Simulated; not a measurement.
# I2Cu2, PBE with spin-orbit coupling: a self-consistent calculation at fixed positions

Program: an electronic-structure code (development build), plane waves with its own PAW datasets. The cell matches entry 1011239 of the Crystallography Open Database, at 1.063 times its volume per atom.

## Input

Lengths are in Å, energies in eV and positions fractional. Keys for the starting density, mixing and convergence are left out.

```yaml
crystal:
  lattice:
    - [0.0, 6.226426, 6.226426]
    - [3.113213, 0.0, 3.113213]
    - [3.113213, 3.113213, 0.0]
  atoms:
    - { symbol: I, position: [0.125, 0.25, 0.25] }
    - { symbol: I, position: [0.625, 0.25, 0.25] }
    - { symbol: Cu, position: [0.0, 0.0, 0.0], spin: 1, spin_axis: [0.70711, 0.70711, 0.0] }
    - { symbol: Cu, position: [0.5, 0.0, 0.0], spin: 1, spin_axis: [0.70711, 0.70711, 0.0] }
kpoints:
  mp_grid: { grid: [3, 5, 5], shift: [0.0, 0.5, 0.5] }
magnetization:
  noncollinear: true
  spin_orbit: true
scf:
  occupations: { method: fermi_dirac }
hamiltonian:
  pseudopotentials: { kind: paw_fr }
  xc: pbe
basis:
  ecutwfc: 420
```

## Result

- Free energy: -28283.4711 eV per cell, -7070.8678 eV per atom (its zero depends on the PAW datasets)
- Energy extrapolated to zero smearing: -28283.4711 eV per cell
- Valence electrons: 72
- k-points at the start of the run: 75
- Spin: spinor wavefunctions, with every site's spin moment under 0.01 μB

Electrons near each atom are the smooth valence density's integral over a sphere (radii in Å: I 1.40, Cu 1.40). The spheres may overlap, only waves up to 11 Å⁻¹ are summed, and the values aren't ionic charges.

| Atom | Electrons |
|---|---|
| I 1 | 15.05 |
| I 2 | 15.05 |
| Cu 3 | 18.34 |
| Cu 4 | 18.34 |

Long-wave Fourier components of the smooth valence density, as its integral over the cell times exp(-iG·r), in electrons:

| h k l | d, Å | Re | Im |
|---|---|---|---|
| 0 1 0 | 3.595 | 31.3 | -23.2 |
| 2 0 0 | 3.595 | 31.3 | -23.2 |
| 0 0 1 | 3.595 | 31.3 | -23.2 |
| 2 1 1 | 3.595 | 31.3 | 23.2 |
| 0 1 1 | 3.113 | 8.81 | 0.00 |
| 2 0 1 | 3.113 | 8.81 | 0.00 |
| 2 1 0 | 3.113 | 8.81 | 0.00 |
| 2 -1 0 | 2.201 | 39.2 | 0.00 |
| 0 1 -1 | 2.201 | 39.2 | 0.00 |
| 2 0 -1 | 2.201 | 39.2 | 0.00 |
| 2 1 2 | 2.201 | 39.2 | 0.00 |
| 2 2 1 | 2.201 | 39.2 | 0.00 |
| 4 1 1 | 2.201 | 39.2 | 0.00 |
| 2 -1 1 | 1.877 | 21.7 | -11.9 |

This state isn't known to be the ground state.
